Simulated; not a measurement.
# YbN, PBE: a self-consistent calculation at fixed positions

Program: an electronic-structure code (development build), plane waves with its own PAW datasets. The cell is a known structure type with other elements put in, then strained and with its atoms displaced. It was generated, and needn't be a real material.

## Input

Lengths are in Å, energies in eV and positions fractional. Keys for the starting density, mixing and convergence are left out.

```yaml
crystal:
  lattice:
    - [0.023227, 2.337556, 2.37398]
    - [2.33381, 0.033871, 2.363337]
    - [2.346694, 2.339796, 0.020988]
  atoms:
    - { symbol: Yb, position: [0.964292, 0.017384, 0.0357] }
    - { symbol: "N", position: [0.508766, 0.489081, 0.495334] }
kpoints:
  mp_grid: { grid: [7, 7, 7], shift: [0.0, 0.0, 0.0] }
magnetization:
  spin_polarized: false
scf:
  occupations: { method: fermi_dirac }
  lower_state_search: "off"
hamiltonian:
  pseudopotentials: { kind: paw }
  xc: pbe
basis:
  ecutwfc: 420
```

## Result

- Free energy: -14181.2484 eV per cell, -7090.6242 eV per atom (its zero depends on the PAW datasets)
- Energy extrapolated to zero smearing: -14181.1879 eV per cell
- Valence electrons: 29
- k-points at the start of the run: 172
- Spin: not polarised

Electrons near each atom are the smooth valence density's integral over a sphere (radii in Å: Yb 1.40, N 1.02). The spheres may overlap, only waves up to 11 Å⁻¹ are summed, and the values aren't ionic charges.

| Atom | Electrons |
|---|---|
| Yb 1 | 22.42 |
| N 2 | 4.91 |

Long-wave Fourier components of the smooth valence density, as its integral over the cell times exp(-iG·r), in electrons:

| h k l | d, Å | Re | Im |
|---|---|---|---|
| 1 1 1 | 2.728 | 12.1 | -1.82 |
| 0 0 1 | 2.695 | 11.8 | -3.50 |
| 1 0 0 | 2.691 | 11.7 | 3.58 |
| 0 1 0 | 2.675 | 12.0 | -1.88 |
| 1 1 0 | 2.358 | 16.4 | 1.62 |
| 0 1 1 | 2.328 | 15.6 | -4.17 |
| 1 0 1 | 2.321 | 16.3 | -0.07 |
| 2 1 1 | 1.665 | 10.6 | 1.05 |
| 1 2 1 | 1.660 | 10.4 | -1.85 |
| 1 1 2 | 1.657 | 10.1 | -2.92 |
| 1 0 -1 | 1.653 | 9.64 | 3.87 |
| 0 1 -1 | 1.643 | 10.4 | 1.10 |
| 1 -1 0 | 1.631 | 9.81 | 2.78 |
| 2 2 1 | 1.427 | 6.35 | 0.00 |

This state isn't known to be the ground state.
